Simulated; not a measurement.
# SnYbNi2, PBE: a self-consistent calculation at fixed positions

Program: an electronic-structure code (development build), plane waves with its own PAW datasets. The cell matches entry 1522917 of the Crystallography Open Database, at 0.966 times its volume per atom.

## Input

Lengths are in Å, energies in eV and positions fractional. Keys for the starting density, mixing and convergence are left out.

```yaml
crystal:
  lattice:
    - [0.0, 3.14098487, 3.14098487]
    - [3.14098487, 0.0, 3.14098487]
    - [3.14098487, 3.14098487, 0.0]
  atoms:
    - { symbol: Sn, position: [0.0, 0.0, 0.0], spin: 0.6 }
    - { symbol: Yb, position: [0.5, 0.5, 0.5], spin: 0.2 }
    - { symbol: Ni, position: [0.25, 0.25, 0.25], spin: 1.38 }
    - { symbol: Ni, position: [0.75, 0.75, 0.75], spin: 3.59 }
kpoints:
  mp_grid: { grid: [5, 5, 5], shift: [0.0, 0.0, 0.0] }
magnetization:
  spin_polarized: true
scf:
  occupations: { method: fermi_dirac, width: 0.0347 }
  lower_state_search: "off"
hamiltonian:
  pseudopotentials: { kind: paw }
  xc: pbe
basis:
  ecutwfc: 420
```

## Result

- Free energy: -31499.7735 eV per cell, -7874.9434 eV per atom (its zero depends on the PAW datasets)
- Valence electrons: 74
- Spin: collinear
- Total spin moment of the cell: about 0.3 μB

Electrons near each atom are the smooth valence density's integral over a sphere (radii in Å: Sn 1.40, Yb 1.40, Ni 1.38). The spheres may overlap, only waves up to 11 Å⁻¹ are summed, and the values aren't ionic charges. The spin moments are the program's own, from other spheres that don't overlap.

| Atom | Electrons | Spin moment, μB |
|---|---|---|
| Sn 1 | 12.51 | 0.01 |
| Yb 2 | 22.39 | 0.25 |
| Ni 3 | 17.82 | 0.02 |
| Ni 4 | 17.82 | 0.02 |

Long-wave Fourier components of the smooth valence density, as its integral over the cell times exp(-iG·r), in electrons:

| h k l | d, Å | Re | Im |
|---|---|---|---|
| 0 0 1 | 3.627 | -8.75 | 0.00 |
| 0 1 0 | 3.627 | -8.75 | 0.00 |
| 1 0 0 | 3.627 | -8.75 | 0.00 |
| 1 1 1 | 3.627 | -8.75 | 0.00 |
| 0 1 1 | 3.141 | -2.52 | 0.00 |
| 1 0 1 | 3.141 | -2.52 | 0.00 |
| 1 1 0 | 3.141 | -2.52 | 0.00 |
| 1 2 1 | 2.221 | 41.8 | 0.00 |
| 2 1 1 | 2.221 | 41.8 | 0.00 |
| 0 1 -1 | 2.221 | 41.8 | 0.00 |
| 1 0 -1 | 2.221 | 41.8 | 0.00 |
| 1 1 2 | 2.221 | 41.8 | 0.00 |
| 1 -1 0 | 2.221 | 41.8 | 0.00 |
| 0 1 2 | 1.894 | -6.32 | 0.00 |

This state isn't known to be the ground state.
